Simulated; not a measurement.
# K4P6, a composed functional: a self-consistent calculation at fixed positions

Program: an electronic-structure code (development build), plane waves with its own PAW datasets. The cell is a known structure type with other elements put in, at an estimated volume. It was generated, and needn't be a real material.

## Input

Lengths are in Å, energies in eV and positions fractional. Keys for the starting density, mixing and convergence are left out.

```yaml
crystal:
  lattice:
    - [-4.693239, 0.0, 4.386068]
    - [4.693239, 0.0, 4.386068]
    - [0.0, 7.121397, 4.386068]
  atoms:
    - { symbol: K, position: [0.718, 0.282, 0.0] }
    - { symbol: K, position: [0.282, 0.718, 0.0] }
    - { symbol: K, position: [0.75, 0.25, 0.5] }
    - { symbol: K, position: [0.25, 0.75, 0.5] }
    - { symbol: P, position: [0.1333, 0.1333, 0.147] }
    - { symbol: P, position: [0.2803, 0.2803, 0.853] }
    - { symbol: P, position: [0.8667, 0.8667, 0.853] }
    - { symbol: P, position: [0.7197, 0.7197, 0.147] }
    - { symbol: P, position: [0.8519, 0.8519, 0.2962] }
    - { symbol: P, position: [0.1481, 0.1481, 0.7038] }
kpoints:
  mp_grid: { grid: [3, 3, 3], shift: [0.5, 0.5, 0.0] }
magnetization:
  spin_polarized: false
scf:
  occupations: { method: fermi_dirac, width: 0.017 }
  lower_state_search: "off"
hamiltonian:
  pseudopotentials: { kind: paw }
  xc: { exchange: { rpbe: 0.39, b88: 0.61 }, correlation: pbe }
basis:
  ecutwfc: 420
```

## Result

- Free energy: -10726.1011 eV per cell, -1072.6101 eV per atom (its zero depends on the PAW datasets)
- Energy extrapolated to zero smearing: -10726.1011 eV per cell
- Valence electrons: 66
- k-points at the start of the run: 8
- Spin: not polarised

Electrons near each atom are the smooth valence density's integral over a sphere (radii in Å: K 1.40, P 1.39). The spheres may overlap, only waves up to 11 Å⁻¹ are summed, and the values aren't ionic charges.

| Atom | Electrons |
|---|---|
| K 1 | 7.85 |
| K 2 | 7.85 |
| K 3 | 7.82 |
| K 4 | 7.82 |
| P 5 | 4.87 |
| P 6 | 4.87 |
| P 7 | 4.87 |
| P 8 | 4.87 |
| P 9 | 4.85 |
| P 10 | 4.85 |

Long-wave Fourier components of the smooth valence density, as its integral over the cell times exp(-iG·r), in electrons:

| h k l | d, Å | Re | Im |
|---|---|---|---|
| 0 0 1 | 7.121 | 7.83 | 0.00 |
| 0 1 0 | 5.845 | 5.43 | 0.00 |
| 0 1 1 | 5.845 | 5.43 | 0.00 |
| 1 0 0 | 5.845 | 5.43 | 0.00 |
| 1 0 1 | 5.845 | 5.43 | 0.00 |
| 1 -1 0 | 4.693 | -5.95 | 0.00 |
| 1 1 1 | 4.386 | -4.73 | 0.00 |
| 1 -1 1 | 3.919 | 5.88 | 0.00 |
| 1 -1 -1 | 3.919 | 5.88 | 0.00 |
| 0 1 2 | 3.815 | -7.00 | 0.00 |
| 0 1 -1 | 3.815 | -7.00 | 0.00 |
| 1 0 2 | 3.815 | -7.00 | 0.00 |
| 1 0 -1 | 3.815 | -7.00 | 0.00 |
| 1 1 0 | 3.735 | 16.6 | 0.00 |

This state isn't known to be the ground state.
